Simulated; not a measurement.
# ScSb, a composed functional: a self-consistent calculation at fixed positions

Program: an electronic-structure code (development build), plane waves with its own PAW datasets. The cell is a known structure type with other elements put in, at an estimated volume. It was generated, and needn't be a real material.

## Input

Lengths are in Å, energies in eV and positions fractional. Keys for the starting density, mixing and convergence are left out.

```yaml
crystal:
  lattice:
    - [0.0, 3.014355, 3.014355]
    - [3.014355, 0.0, 3.014355]
    - [3.014355, 3.014355, 0.0]
  atoms:
    - { symbol: Sc, position: [0.0, 0.0, 0.0] }
    - { symbol: Sb, position: [0.5, 0.5, 0.5] }
kpoints:
  mp_grid: { grid: [5, 5, 5], shift: [0.0, 0.0, 0.0] }
magnetization:
  spin_polarized: false
scf:
  occupations: { method: fermi_dirac, width: 0.0246 }
  lower_state_search: "off"
hamiltonian:
  pseudopotentials: { kind: paw }
  xc: { exchange: pbe, correlation: pbe }
basis:
  ecutwfc: 420
```

## Result

- Free energy: -8622.1326 eV per cell, -4311.0663 eV per atom (its zero depends on the PAW datasets)
- Energy extrapolated to zero smearing: -8622.1316 eV per cell
- Valence electrons: 26
- k-points at the start of the run: 10
- Spin: not polarised

Electrons near each atom are the smooth valence density's integral over a sphere (radii in Å: Sc 1.40, Sb 1.40). The spheres may overlap, only waves up to 11 Å⁻¹ are summed, and the values aren't ionic charges.

| Atom | Electrons |
|---|---|
| Sc 1 | 9.37 |
| Sb 2 | 13.25 |

Long-wave Fourier components of the smooth valence density, as its integral over the cell times exp(-iG·r), in electrons:

| h k l | d, Å | Re | Im |
|---|---|---|---|
| 0 1 0 | 3.481 | -2.99 | 0.00 |
| 1 0 0 | 3.481 | -2.99 | 0.00 |
| 0 0 1 | 3.481 | -2.99 | 0.00 |
| 1 1 1 | 3.481 | -2.99 | 0.00 |
| 0 1 1 | 3.014 | 15.2 | 0.00 |
| 1 0 1 | 3.014 | 15.2 | 0.00 |
| 1 1 0 | 3.014 | 15.2 | 0.00 |
| 0 1 -1 | 2.131 | 10.7 | 0.00 |
| 1 0 -1 | 2.131 | 10.7 | 0.00 |
| 1 1 2 | 2.131 | 10.7 | 0.00 |
| 1 2 1 | 2.131 | 10.7 | 0.00 |
| 1 -1 0 | 2.131 | 10.7 | 0.00 |
| 2 1 1 | 2.131 | 10.7 | 0.00 |
| 0 1 2 | 1.818 | -1.56 | 0.00 |

This state isn't known to be the ground state.
